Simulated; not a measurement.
# Li4Cl4, PBE: a self-consistent calculation at fixed positions

Program: an electronic-structure code (development build), plane waves with its own PAW datasets. The cell is a crystal's, with a point defect. It was generated, and needn't be a real material.

## Input

Lengths are in Å, energies in eV and positions fractional. Keys for the starting density, mixing and convergence are left out.

```yaml
crystal:
  lattice:
    - [-2.567041, 2.566981, 5.134588]
    - [2.567126, -2.566567, 5.134424]
    - [2.567121, 2.566812, 0.000125]
  atoms:
    - { symbol: Li, position: [0.963677, 0.061873, 0.075652] }
    - { symbol: Cl, position: [0.018563, 0.471368, 0.554949] }
    - { symbol: Li, position: [0.535651, 0.01857, 0.489116] }
    - { symbol: Li, position: [0.496114, 0.481585, 0.917929] }
    - { symbol: Cl, position: [0.260443, 0.28002, 0.92395] }
    - { symbol: Cl, position: [0.299047, 0.737596, 0.569837] }
    - { symbol: Li, position: [0.73311, 0.259387, 0.55172] }
    - { symbol: Cl, position: [0.760322, 0.725405, 0.981156] }
kpoints:
  mp_grid: { grid: [3, 3, 5], shift: [0.5, 0.5, 0.5] }
magnetization:
  spin_polarized: false
scf:
  occupations: { method: fermi_dirac, width: 0.0254 }
  lower_state_search: "off"
hamiltonian:
  pseudopotentials: { kind: paw }
  xc: pbe
basis:
  ecutwfc: 420
```

## Result

- Free energy: -5139.3944 eV per cell, -642.4243 eV per atom (its zero depends on the PAW datasets)
- Energy extrapolated to zero smearing: -5139.3922 eV per cell
- Valence electrons: 40
- k-points at the start of the run: 23
- Spin: not polarised

Electrons near each atom are the smooth valence density's integral over a sphere (radii in Å: Li 1.40, Cl 1.28). The spheres may overlap, only waves up to 11 Å⁻¹ are summed, and the values aren't ionic charges.

| Atom | Electrons |
|---|---|
| Li 1 | 2.44 |
| Cl 2 | 6.36 |
| Li 3 | 2.63 |
| Li 4 | 3.16 |
| Cl 5 | 6.35 |
| Cl 6 | 6.26 |
| Li 7 | 2.63 |
| Cl 8 | 6.25 |

Long-wave Fourier components of the smooth valence density, as its integral over the cell times exp(-iG·r), in electrons:

| h k l | d, Å | Re | Im |
|---|---|---|---|
| 1 0 0 | 5.928 | 1.11 | -2.74 |
| 0 1 0 | 5.928 | -6.12 | 1.10 |
| 1 1 0 | 5.135 | -6.25 | 0.17 |
| 0 0 1 | 3.630 | -0.11 | 6.35 |
| 1 -1 0 | 3.630 | -0.15 | 3.42 |
| 2 1 0 | 3.096 | -3.03 | -2.69 |
| 1 2 0 | 3.096 | 4.56 | 1.84 |
| 0 1 1 | 3.096 | 0.81 | -4.69 |
| 1 0 -1 | 3.096 | -3.10 | 3.39 |
| 1 0 1 | 3.096 | 2.08 | 1.26 |
| 0 1 -1 | 3.096 | 0.54 | 2.36 |
| 1 1 1 | 2.964 | -3.09 | -0.05 |
| 2 0 0 | 2.964 | -3.13 | 1.90 |
| 0 2 0 | 2.964 | -3.95 | -0.11 |

This state isn't known to be the ground state.
